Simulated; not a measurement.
# SmN, PBE +U with spin-orbit coupling: a self-consistent calculation at fixed positions

Program: an electronic-structure code (development build), plane waves with its own PAW datasets. The cell is a known structure type with other elements put in, at an estimated volume. It was generated, and needn't be a real material.

## Input

Lengths are in Å, energies in eV and positions fractional. Keys for the starting density, mixing and convergence are left out.

```yaml
crystal:
  lattice:
    - [0.0, 2.41017189, 2.41017189]
    - [2.41017189, 0.0, 2.41017189]
    - [2.41017189, 2.41017189, 0.0]
  atoms:
    - { symbol: Sm, position: [0.008314518, 0.993452171, 0.004542525] }
    - { symbol: "N", position: [0.492670747, 0.495490051, 0.488550403] }
kpoints:
  mp_grid: { grid: [6, 6, 6], shift: [0.0, 0.0, 0.0] }
magnetization:
  noncollinear: true
  spin_orbit: true
scf:
  occupations: { method: fermi_dirac, width: 0.0105 }
hamiltonian:
  pseudopotentials: { kind: paw_fr }
  xc: pbe
  hubbard:
    projectors: all-electron-ortho-atomic
    sites: [{ species: Sm, l: f, u: 5.05, j: 0.45 }]
basis:
  ecutwfc: 420
```

## Result

- Free energy: -8635.3803 eV per cell, -4317.6902 eV per atom (its zero depends on the PAW datasets)
- Energy extrapolated to zero smearing: -8635.3796 eV per cell
- Valence electrons: 21
- k-points at the start of the run: 112
- Spin: spinor wavefunctions, with every site's spin moment under 0.01 μB

Electrons near each atom are the smooth valence density's integral over a sphere (radii in Å: Sm 1.40, N 1.02). The spheres may overlap, only waves up to 11 Å⁻¹ are summed, and the values aren't ionic charges.

| Atom | Electrons |
|---|---|
| Sm 1 | 14.00 |
| N 2 | 4.89 |

Eigenvalues of the Hubbard occupation matrices (spin and orbital together):

- Sm 1 4f: 0.00 0.00 0.01 0.01 0.01 0.01 0.02 0.02 0.65 0.65 0.97 0.97 0.98 0.98

Long-wave Fourier components of the smooth valence density, as the integral over the cell of the density times exp(-iG·r), in electrons:

| h k l | d, Å | Re | Im |
|---|---|---|---|
| 0 0 1 | 2.783 | 4.78 | -0.47 |
| 0 1 0 | 2.783 | 4.77 | 0.24 |
| 1 0 0 | 2.783 | 4.77 | -0.57 |
| 1 1 1 | 2.783 | 4.80 | -0.81 |
| 0 1 1 | 2.410 | 9.58 | 0.38 |
| 1 0 1 | 2.410 | 9.56 | -0.19 |
| 1 1 0 | 2.410 | 9.59 | 0.14 |
| 0 1 -1 | 1.704 | 5.04 | 0.19 |
| 1 0 -1 | 1.704 | 5.05 | -0.12 |
| 1 1 2 | 1.704 | 5.02 | 0.07 |
| 1 2 1 | 1.704 | 5.04 | 0.26 |
| 1 -1 0 | 1.704 | 5.04 | -0.31 |
| 2 1 1 | 1.704 | 5.02 | -0.05 |
| 0 1 2 | 1.453 | 1.47 | -0.20 |

A later search on this cell and these settings reached a lower state, so the state above isn't the ground state. An open f shell has many self-consistent states, and a run often ends in a higher one.
